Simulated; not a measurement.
# O8La4FeLi, r2SCAN: a self-consistent calculation at fixed positions

Program: an electronic-structure code (development build), plane waves with its own PAW datasets. The cell is a slab in vacuum. It was generated, and needn't be a real material.

## Input

Lengths are in Å, energies in eV and positions fractional. Keys for the starting density, mixing and convergence are left out.

```yaml
crystal:
  lattice:
    - [5.724549, 0.0, 0.0]
    - [0.369521, -6.107023, 0.0]
    - [0.0, 0.0, 21.31279674]
  atoms:
    - { symbol: O, position: [0.816563, 0.736705, 0.40492543] }
    - { symbol: O, position: [0.31037, 0.252577, 0.40202774] }
    - { symbol: O, position: [0.312026, 0.745654, 0.40327309] }
    - { symbol: O, position: [0.810637, 0.259136, 0.39882143] }
    - { symbol: La, position: [0.066219, 0.997542, 0.48577441] }
    - { symbol: La, position: [0.522893, 0.997616, 0.60117857] }
    - { symbol: La, position: [0.02491, 0.496354, 0.59840976] }
    - { symbol: La, position: [0.547747, 0.503026, 0.48577712] }
    - { symbol: Fe, position: [0.065335, 0.492061, 0.40027638] }
    - { symbol: O, position: [0.797377, 0.73757, 0.54585867] }
    - { symbol: O, position: [0.288171, 0.238759, 0.54466622] }
    - { symbol: O, position: [0.78788, 0.241477, 0.54707825] }
    - { symbol: O, position: [0.287353, 0.755311, 0.54416496] }
    - { symbol: Li, position: [0.570237, 0.993575, 0.40115748] }
kpoints:
  mp_grid: { grid: [3, 3, 1], shift: [0.0, 0.0, 0.0] }
magnetization:
  spin_polarized: false
scf:
  occupations: { method: fermi_dirac }
  lower_state_search: "off"
hamiltonian:
  pseudopotentials: { kind: paw }
  xc: r2scan
efield:
  axis: 3
  dipole_correction: true
  amplitude: 0.299
basis:
  ecutwfc: 500
```

## Result

- Free energy: -34309.2210 eV per cell, -2450.6586 eV per atom (its zero depends on the PAW datasets)
- Energy extrapolated to zero smearing: -34309.0064 eV per cell
- Valence electrons: 111
- k-points at the start of the run: 5
- Spin: not polarised

Electrons near each atom are the smooth valence density's integral over a sphere (radii in Å: O 0.95, La 1.40, Fe 1.40, Li 1.40). The spheres may overlap, only waves up to 11 Å⁻¹ are summed, and the values aren't ionic charges.

| Atom | Electrons |
|---|---|
| O 1 | 5.51 |
| O 2 | 5.51 |
| O 3 | 5.49 |
| O 4 | 5.47 |
| La 5 | 8.20 |
| La 6 | 8.22 |
| La 7 | 8.26 |
| La 8 | 8.15 |
| Fe 9 | 15.43 |
| O 10 | 5.71 |
| O 11 | 5.73 |
| O 12 | 5.69 |
| O 13 | 5.73 |
| Li 14 | 2.85 |

Long-wave Fourier components of the smooth valence density, as its integral over the cell times exp(-iG·r), in electrons:

| h k l | d, Å | Re | Im |
|---|---|---|---|
| 0 0 1 | 21.313 | -96.4 | -7.71 |
| 0 0 2 | 10.656 | 59.3 | 11.8 |
| 0 0 3 | 7.104 | -15.5 | -9.28 |
| 0 1 0 | 6.107 | -12.6 | -0.40 |
| 0 1 1 | 5.871 | 9.67 | 7.86 |
| 0 1 -1 | 5.871 | 10.6 | -7.65 |
| 1 0 0 | 5.714 | 11.0 | -5.74 |
| 1 0 1 | 5.519 | -11.8 | -1.50 |
| 1 0 -1 | 5.519 | -6.10 | 11.2 |
| 0 0 4 | 5.328 | -19.0 | -0.58 |
| 0 1 2 | 5.299 | -3.34 | -11.7 |
| 0 1 -2 | 5.299 | -4.38 | 12.9 |
| 1 0 2 | 5.036 | 8.12 | 7.35 |
| 1 0 -2 | 5.036 | -1.04 | -12.6 |

This state isn't known to be the ground state.
